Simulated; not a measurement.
# PClBa2, PBE: a self-consistent calculation at fixed positions

Program: an electronic-structure code (development build), plane waves with its own PAW datasets. The cell is strained, with displaced atoms. It was generated, and needn't be a real material.

## Input

Lengths are in Å, energies in eV and positions fractional. Keys for the starting density, mixing and convergence are left out.

```yaml
crystal:
  lattice:
    - [2.284773, 3.948325, 0.001433]
    - [-2.276729, 3.943681, 0.001422]
    - [-2.279393, 1.315703, 7.442094]
  atoms:
    - { symbol: P, position: [0.468667, 0.012142, 0.485584] }
    - { symbol: Cl, position: [0.954729, 0.097704, 0.980115] }
    - { symbol: Ba, position: [0.235931, 0.528479, 0.723277] }
    - { symbol: Ba, position: [0.753036, 0.510566, 0.247329] }
kpoints:
  mp_grid: { grid: [5, 5, 3], shift: [0.0, 0.0, 0.5] }
magnetization:
  spin_polarized: false
scf:
  occupations: { method: fermi_dirac, width: 0.0569 }
  lower_state_search: "off"
hamiltonian:
  pseudopotentials: { kind: paw }
  xc: pbe
basis:
  ecutwfc: 420
```

## Result

- Free energy: -13740.8697 eV per cell, -3435.2174 eV per atom (its zero depends on the PAW datasets)
- Energy extrapolated to zero smearing: -13740.8697 eV per cell
- Valence electrons: 32
- k-points at the start of the run: 38
- Spin: not polarised

Electrons near each atom are the smooth valence density's integral over a sphere (radii in Å: P 1.39, Cl 1.28, Ba 1.40). The spheres may overlap, only waves up to 11 Å⁻¹ are summed, and the values aren't ionic charges.

| Atom | Electrons |
|---|---|
| P 1 | 4.44 |
| Cl 2 | 6.25 |
| Ba 3 | 7.39 |
| Ba 4 | 7.39 |

Long-wave Fourier components of the smooth valence density, as its integral over the cell times exp(-iG·r), in electrons:

| h k l | d, Å | Re | Im |
|---|---|---|---|
| 0 0 1 | 7.442 | 0.40 | 0.25 |
| 1 0 0 | 3.893 | 2.18 | 0.76 |
| 0 1 1 | 3.886 | 1.40 | -2.30 |
| 1 1 0 | 3.885 | 1.56 | -1.93 |
| 1 0 -1 | 3.726 | -2.29 | 1.59 |
| 1 1 1 | 3.721 | -2.36 | -0.40 |
| 0 0 2 | 3.721 | -2.21 | -0.12 |
| 0 1 0 | 3.720 | -2.99 | -1.70 |
| 1 0 1 | 3.226 | 13.4 | 3.19 |
| 0 1 2 | 3.223 | 13.6 | -0.71 |
| 1 1 -1 | 3.221 | 13.3 | -3.04 |
| 1 0 -2 | 2.959 | 2.31 | 0.02 |
| 1 1 2 | 2.958 | 2.73 | -0.71 |
| 0 1 -1 | 2.956 | 1.64 | -2.24 |

This state isn't known to be the ground state.
